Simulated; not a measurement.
# O2Si4, r2SCAN: a self-consistent calculation at fixed positions

Program: an electronic-structure code (development build), plane waves with its own PAW datasets. The cell is a known structure type with other elements put in, at an estimated volume. It was generated, and needn't be a real material.

## Input

Lengths are in Å, energies in eV and positions fractional. Keys for the starting density, mixing and convergence are left out.

```yaml
crystal:
  lattice:
    - [0.0, 3.434264, 0.0]
    - [3.434264, 0.0, 0.0]
    - [1.717132, 1.717132, -5.944751]
  atoms:
    - { symbol: O, position: [0.0, 0.0, 0.0] }
    - { symbol: O, position: [0.75, 0.25, 0.5] }
    - { symbol: Si, position: [0.417, 0.417, 0.166] }
    - { symbol: Si, position: [0.167, 0.667, 0.666] }
    - { symbol: Si, position: [0.333, 0.833, 0.334] }
    - { symbol: Si, position: [0.583, 0.583, 0.834] }
kpoints:
  mp_grid: { grid: [6, 6, 3], shift: [0.5, 0.5, 0.0] }
magnetization:
  spin_polarized: false
scf:
  occupations: { method: fermi_dirac }
  lower_state_search: "off"
hamiltonian:
  pseudopotentials: { kind: paw }
  xc: r2scan
basis:
  ecutwfc: 500
```

## Result

- Free energy: -3680.5651 eV per cell, -613.4275 eV per atom (its zero depends on the PAW datasets)
- Energy extrapolated to zero smearing: -3680.5492 eV per cell
- Valence electrons: 28
- k-points at the start of the run: 33
- Spin: not polarised

Electrons near each atom are the smooth valence density's integral over a sphere (radii in Å: O 0.95, Si 1.40). The spheres may overlap, only waves up to 11 Å⁻¹ are summed, and the values aren't ionic charges.

| Atom | Electrons |
|---|---|
| O 1 | 5.48 |
| O 2 | 5.48 |
| Si 3 | 4.35 |
| Si 4 | 4.35 |
| Si 5 | 4.35 |
| Si 6 | 4.35 |

Long-wave Fourier components of the smooth valence density, as its integral over the cell times exp(-iG·r), in electrons:

| h k l | d, Å | Re | Im |
|---|---|---|---|
| 0 1 0 | 3.299 | 2.12 | -2.12 |
| 0 1 1 | 3.299 | 2.12 | 2.12 |
| 1 0 0 | 3.299 | 2.12 | 2.12 |
| 1 0 1 | 3.299 | 2.12 | -2.12 |
| 0 0 2 | 2.972 | 6.82 | 0.00 |
| 0 1 2 | 2.595 | 4.19 | -4.19 |
| 0 1 -1 | 2.595 | 4.19 | 4.19 |
| 1 0 2 | 2.595 | 4.19 | 4.19 |
| 1 0 -1 | 2.595 | 4.19 | -4.19 |
| 1 1 0 | 2.248 | 7.81 | 0.00 |
| 1 1 2 | 2.248 | 7.81 | 0.00 |
| 1 -1 1 | 2.248 | 7.81 | 0.00 |
| 1 -1 -1 | 2.248 | 7.81 | 0.00 |
| 0 1 3 | 1.955 | 2.79 | 2.79 |

This state isn't known to be the ground state.
